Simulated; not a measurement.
# F5Rb2KCr, a composed functional: a self-consistent calculation at fixed positions

Program: an electronic-structure code (development build), plane waves with its own PAW datasets. The cell is a crystal's, with a point defect. It was generated, and needn't be a real material.

## Input

Lengths are in Å, energies in eV and positions fractional. Keys for the starting density, mixing and convergence are left out.

```yaml
crystal:
  lattice:
    - [0.055069, 4.433373, 4.387529]
    - [4.362043, -0.011618, 4.454216]
    - [4.360514, 4.498531, -0.01009]
  atoms:
    - { symbol: F, position: [0.746216, 0.246577, 0.241316] }
    - { symbol: F, position: [0.215608, 0.784086, 0.213218] }
    - { symbol: F, position: [0.211779, 0.798419, 0.784594] }
    - { symbol: F, position: [0.78827, 0.214973, 0.805239] }
    - { symbol: F, position: [0.225424, 0.230989, 0.759916] }
    - { symbol: Rb, position: [0.255557, 0.274877, 0.24111] }
    - { symbol: Rb, position: [0.750766, 0.744579, 0.782689] }
    - { symbol: K, position: [0.536346, 0.475024, 0.469117] }
    - { symbol: Cr, position: [0.967702, 0.036764, 0.993253] }
kpoints:
  mp_grid: { grid: [4, 4, 4], shift: [0.5, 0.0, 0.0] }
magnetization:
  spin_polarized: false
scf:
  occupations: { method: fermi_dirac, width: 0.0538 }
  lower_state_search: "off"
hamiltonian:
  pseudopotentials: { kind: paw }
  xc: { exchange: r2scan, correlation: pbesol }
basis:
  ecutwfc: 500
```

## Result

- Free energy: -15564.4170 eV per cell, -1729.3797 eV per atom (its zero depends on the PAW datasets)
- Energy extrapolated to zero smearing: -15564.4153 eV per cell
- Valence electrons: 76
- k-points at the start of the run: 32
- Spin: not polarised

Electrons near each atom are the smooth valence density's integral over a sphere (radii in Å: F 0.96, Rb 1.40, K 1.40, Cr 1.40). The spheres may overlap, only waves up to 11 Å⁻¹ are summed, and the values aren't ionic charges.

| Atom | Electrons |
|---|---|
| F 1 | 6.82 |
| F 2 | 6.74 |
| F 3 | 6.75 |
| F 4 | 6.88 |
| F 5 | 6.76 |
| Rb 6 | 7.46 |
| Rb 7 | 7.46 |
| K 8 | 8.13 |
| Cr 9 | 14.51 |

Long-wave Fourier components of the smooth valence density, as its integral over the cell times exp(-iG·r), in electrons:

| h k l | d, Å | Re | Im |
|---|---|---|---|
| 0 1 0 | 5.121 | 9.00 | -10.4 |
| 0 0 1 | 5.118 | 12.4 | 5.14 |
| 1 1 1 | 5.105 | 12.3 | -7.71 |
| 1 0 0 | 5.020 | 9.86 | -2.60 |
| 1 0 1 | 4.471 | 13.9 | 5.57 |
| 1 1 0 | 4.425 | 25.3 | -1.68 |
| 0 1 1 | 4.333 | 12.6 | 4.11 |
| 0 1 -1 | 3.173 | 19.1 | -4.93 |
| 1 1 2 | 3.131 | 8.66 | 3.95 |
| 2 1 1 | 3.118 | 19.4 | -0.75 |
| 1 2 1 | 3.116 | 18.4 | -2.53 |
| 1 -1 0 | 3.093 | 7.22 | -0.23 |
| 1 0 -1 | 3.076 | 17.5 | -3.08 |
| 1 0 2 | 2.705 | -3.91 | 8.17 |

This state isn't known to be the ground state.
